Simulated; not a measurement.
# Au2Tm2Sn2, PBE: a self-consistent calculation at fixed positions

Program: an electronic-structure code (development build), plane waves with its own PAW datasets. The cell is strained, with displaced atoms. It was generated, and needn't be a real material.

## Input

Lengths are in Å, energies in eV and positions fractional. Keys for the starting density, mixing and convergence are left out.

```yaml
crystal:
  lattice:
    - [-3.362098, 0.021997, 3.339352]
    - [3.374251, -0.017054, 3.351505]
    - [-0.039051, 6.727741, 0.004942]
  atoms:
    - { symbol: Au, position: [0.98463, 0.512656, 0.254653] }
    - { symbol: Au, position: [0.501637, 0.934839, 0.754208] }
    - { symbol: Tm, position: [0.989324, 0.041111, 0.525073] }
    - { symbol: Tm, position: [0.515106, 0.529864, 0.986282] }
    - { symbol: Sn, position: [0.047691, 0.021974, 0.972091] }
    - { symbol: Sn, position: [0.4844, 0.500568, 0.513445] }
kpoints:
  mp_grid: { grid: [4, 4, 3], shift: [0.5, 0.0, 0.5] }
magnetization:
  spin_polarized: false
scf:
  occupations: { method: fermi_dirac }
  lower_state_search: "off"
hamiltonian:
  pseudopotentials: { kind: paw }
  xc: pbe
basis:
  ecutwfc: 420
```

## Result

- Free energy: -64172.9841 eV per cell, -10695.4974 eV per atom (its zero depends on the PAW datasets)
- Energy extrapolated to zero smearing: -64172.5640 eV per cell
- Valence electrons: 112
- k-points at the start of the run: 24
- Spin: not polarised

Electrons near each atom are the smooth valence density's integral over a sphere (radii in Å: Au 1.40, Tm 1.40, Sn 1.40). The spheres may overlap, only waves up to 11 Å⁻¹ are summed, and the values aren't ionic charges.

| Atom | Electrons |
|---|---|
| Au 1 | 17.91 |
| Au 2 | 18.18 |
| Tm 3 | 20.92 |
| Tm 4 | 21.01 |
| Sn 5 | 12.32 |
| Sn 6 | 12.33 |

Long-wave Fourier components of the smooth valence density, as its integral over the cell times exp(-iG·r), in electrons:

| h k l | d, Å | Re | Im |
|---|---|---|---|
| 0 0 1 | 6.727 | -0.01 | 8.26 |
| 0 1 0 | 4.756 | -1.67 | 4.63 |
| 1 0 0 | 4.738 | -0.43 | 0.47 |
| 0 1 -1 | 3.896 | -10.5 | -22.5 |
| 1 0 1 | 3.891 | -15.6 | -27.5 |
| 0 1 1 | 3.870 | -18.2 | 35.6 |
| 1 0 -1 | 3.857 | -18.5 | 24.5 |
| 1 -1 0 | 3.368 | 25.9 | 9.37 |
| 0 0 2 | 3.364 | 24.0 | 0.68 |
| 1 1 0 | 3.345 | 24.8 | -16.0 |
| 1 -1 1 | 3.026 | -6.89 | 1.26 |
| 1 -1 -1 | 2.998 | 8.38 | -12.1 |
| 1 1 1 | 2.997 | 4.79 | 0.96 |
| 1 1 -1 | 2.994 | -6.67 | -12.4 |

This state isn't known to be the ground state.
